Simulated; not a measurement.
# CoO2H2Pb6, a composed functional: a self-consistent calculation at fixed positions

Program: an electronic-structure code (development build), plane waves with its own PAW datasets. The cell is a stack of two films. It was generated, and needn't be a real material.

## Input

Lengths are in Å, energies in eV and positions fractional. Keys for the starting density, mixing and convergence are left out.

```yaml
crystal:
  lattice:
    - [3.245529, -3.8e-05, -0.020188]
    - [-5.5e-05, 4.627528, -0.017547]
    - [-0.089149, -0.05317, 14.232488]
  atoms:
    - { symbol: Co, position: [0.681574, 0.893247, 0.029378] }
    - { symbol: O, position: [0.724045, 0.107004, 0.132021] }
    - { symbol: O, position: [0.198093, 0.66643, 0.073823] }
    - { symbol: H, position: [0.743567, 0.340092, 0.135005] }
    - { symbol: H, position: [0.163971, 0.473322, 0.078019] }
    - { symbol: Pb, position: [0.414286, 0.051022, 0.240301] }
    - { symbol: Pb, position: [0.945059, 0.533126, 0.387188] }
    - { symbol: Pb, position: [0.440108, 0.024869, 0.523069] }
    - { symbol: Pb, position: [0.978214, 0.546132, 0.663214] }
    - { symbol: Pb, position: [0.448748, 0.025713, 0.784331] }
    - { symbol: Pb, position: [0.915802, 0.551268, 0.928435] }
kpoints:
  mp_grid: { grid: [6, 4, 2], shift: [0.0, 0.5, 0.0] }
magnetization:
  spin_polarized: false
scf:
  occupations: { method: fermi_dirac, width: 0.0163 }
  lower_state_search: "off"
hamiltonian:
  pseudopotentials: { kind: paw }
  xc: { exchange: r2scan, correlation: pbe }
basis:
  ecutwfc: 500
```

## Result

- Free energy: -77807.6230 eV per cell, -7073.4203 eV per atom (its zero depends on the PAW datasets)
- Energy extrapolated to zero smearing: -77807.6197 eV per cell
- Valence electrons: 115
- k-points at the start of the run: 24
- Spin: not polarised

Electrons near each atom are the smooth valence density's integral over a sphere (radii in Å: Co 1.39, O 0.95, H 0.66, Pb 1.40). The spheres may overlap, only waves up to 11 Å⁻¹ are summed, and the values aren't ionic charges.

| Atom | Electrons |
|---|---|
| Co 1 | 17.33 |
| O 2 | 6.02 |
| O 3 | 5.96 |
| H 4 | 0.82 |
| H 5 | 1.26 |
| Pb 6 | 12.34 |
| Pb 7 | 11.99 |
| Pb 8 | 11.99 |
| Pb 9 | 12.02 |
| Pb 10 | 12.01 |
| Pb 11 | 12.19 |

Long-wave Fourier components of the smooth valence density, as its integral over the cell times exp(-iG·r), in electrons:

| h k l | d, Å | Re | Im |
|---|---|---|---|
| 0 0 1 | 14.231 | 12.4 | -0.93 |
| 0 0 2 | 7.116 | 10.5 | -6.47 |
| 0 0 3 | 4.744 | 9.55 | -8.95 |
| 0 1 0 | 4.627 | 12.3 | 11.7 |
| 0 1 -1 | 4.410 | 10.5 | 18.8 |
| 0 1 1 | 4.391 | 4.52 | 3.46 |
| 0 1 -2 | 3.893 | -3.93 | 27.7 |
| 0 1 2 | 3.866 | -1.99 | 2.01 |
| 0 0 4 | 3.558 | 9.30 | -4.38 |
| 0 1 -3 | 3.325 | -28.9 | 17.9 |
| 0 1 3 | 3.300 | -14.7 | 15.4 |
| 1 0 0 | 3.245 | -3.89 | 10.3 |
| 1 0 -1 | 3.173 | -4.11 | 9.86 |
| 1 0 1 | 3.156 | -0.96 | 17.7 |

This state isn't known to be the ground state.
